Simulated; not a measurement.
# Ir4Y2, PBE: a self-consistent calculation at fixed positions

Program: an electronic-structure code (development build), plane waves with its own PAW datasets. The cell is a known structure type with other elements put in, at an estimated volume. It was generated, and needn't be a real material.

## Input

Lengths are in Å, energies in eV and positions fractional. Keys for the starting density, mixing and convergence are left out.

```yaml
crystal:
  lattice:
    - [0.0, 3.774431, 3.774431]
    - [3.774431, 0.0, 3.774431]
    - [3.774431, 3.774431, 0.0]
  atoms:
    - { symbol: Ir, position: [0.625, 0.625, 0.625] }
    - { symbol: Ir, position: [0.125, 0.625, 0.625] }
    - { symbol: Ir, position: [0.625, 0.625, 0.125] }
    - { symbol: Ir, position: [0.625, 0.125, 0.625] }
    - { symbol: "Y", position: [0.0, 0.0, 0.0] }
    - { symbol: "Y", position: [0.25, 0.25, 0.25] }
kpoints:
  mp_grid: { grid: [4, 4, 4], shift: [0.0, 0.0, 0.0] }
magnetization:
  spin_polarized: false
scf:
  occupations: { method: fermi_dirac }
  lower_state_search: "off"
hamiltonian:
  pseudopotentials: { kind: paw }
  xc: pbe
basis:
  ecutwfc: 420
```

## Result

- Free energy: -55443.4280 eV per cell, -9240.5713 eV per atom (its zero depends on the PAW datasets)
- Energy extrapolated to zero smearing: -55443.3593 eV per cell
- Valence electrons: 90
- k-points at the start of the run: 8
- Spin: not polarised

Electrons near each atom are the smooth valence density's integral over a sphere (radii in Å: Ir 1.40, Y 1.40). The spheres may overlap, only waves up to 11 Å⁻¹ are summed, and the values aren't ionic charges.

| Atom | Electrons |
|---|---|
| Ir 1 | 16.13 |
| Ir 2 | 16.13 |
| Ir 3 | 16.13 |
| Ir 4 | 16.13 |
| Y 5 | 8.97 |
| Y 6 | 8.97 |

Long-wave Fourier components of the smooth valence density, as its integral over the cell times exp(-iG·r), in electrons:

| h k l | d, Å | Re | Im |
|---|---|---|---|
| 0 0 1 | 4.358 | -11.0 | 11.0 |
| 0 1 0 | 4.358 | -11.0 | 11.0 |
| 1 0 0 | 4.358 | -11.0 | 11.0 |
| 1 1 1 | 4.358 | -11.0 | -11.0 |
| 0 1 -1 | 2.669 | 8.90 | 0.00 |
| 1 0 -1 | 2.669 | 8.90 | 0.00 |
| 1 1 2 | 2.669 | 8.90 | 0.00 |
| 1 2 1 | 2.669 | 8.90 | 0.00 |
| 1 -1 0 | 2.669 | 8.90 | 0.00 |
| 2 1 1 | 2.669 | 8.90 | 0.00 |
| 0 1 2 | 2.276 | 13.6 | 13.6 |
| 0 2 1 | 2.276 | 13.6 | 13.6 |
| 1 0 2 | 2.276 | 13.6 | 13.6 |
| 1 2 2 | 2.276 | 13.6 | -13.6 |

This state isn't known to be the ground state.
